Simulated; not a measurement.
# Se2Sr2, r2SCAN: a self-consistent calculation at fixed positions

Program: an electronic-structure code (development build), plane waves with its own PAW datasets. The cell is a known structure type with other elements put in, then strained and with its atoms displaced. It was generated, and needn't be a real material.

## Input

Lengths are in Å, energies in eV and positions fractional. Keys for the starting density, mixing and convergence are left out.

```yaml
crystal:
  lattice:
    - [5.093349, -0.021887, 0.008572]
    - [-0.021887, 5.054707, -0.016966]
    - [0.008222, -0.016275, 4.92714]
  atoms:
    - { symbol: Se, position: [0.993499, 0.037562, 0.011377] }
    - { symbol: Sr, position: [0.988933, 0.506083, 0.522085] }
    - { symbol: Sr, position: [0.493224, 0.966317, 0.531251] }
    - { symbol: Se, position: [0.545621, 0.508125, 0.01811] }
kpoints:
  mp_grid: { grid: [4, 4, 4], shift: [0.0, 0.5, 0.0] }
magnetization:
  spin_polarized: false
scf:
  occupations: { method: fermi_dirac, width: 0.0388 }
  lower_state_search: "off"
hamiltonian:
  pseudopotentials: { kind: paw }
  xc: r2scan
basis:
  ecutwfc: 500
```

## Result

- Free energy: -18071.5199 eV per cell, -4517.8800 eV per atom (its zero depends on the PAW datasets)
- Energy extrapolated to zero smearing: -18071.5165 eV per cell
- Valence electrons: 52
- k-points at the start of the run: 32
- Spin: not polarised

Electrons near each atom are the smooth valence density's integral over a sphere (radii in Å: Se 1.40, Sr 1.40). The spheres may overlap, only waves up to 11 Å⁻¹ are summed, and the values aren't ionic charges.

| Atom | Electrons |
|---|---|
| Se 1 | 14.96 |
| Sr 2 | 7.96 |
| Sr 3 | 7.95 |
| Se 4 | 14.97 |

Long-wave Fourier components of the smooth valence density, as the integral over the cell of the density times exp(-iG·r), in electrons:

| h k l | d, Å | Re | Im |
|---|---|---|---|
| 1 0 0 | 5.093 | 0.55 | 4.69 |
| 0 1 0 | 5.054 | -0.52 | -0.76 |
| 0 0 1 | 4.927 | 14.1 | -0.24 |
| 1 -1 0 | 3.603 | 12.6 | 0.83 |
| 1 1 0 | 3.572 | 12.5 | -7.98 |
| 1 0 1 | 3.547 | 0.89 | 3.85 |
| 0 1 -1 | 3.540 | 0.28 | -4.34 |
| 1 0 -1 | 3.535 | 0.06 | 3.53 |
| 0 1 1 | 3.517 | -0.48 | -2.67 |
| 1 -1 1 | 2.918 | 29.1 | -3.20 |
| 1 -1 -1 | 2.899 | 29.2 | 3.53 |
| 1 1 -1 | 2.895 | 29.2 | -1.01 |
| 1 1 1 | 2.889 | 28.5 | -7.63 |
| 2 0 0 | 2.547 | 25.2 | -3.61 |

This state isn't known to be the ground state.
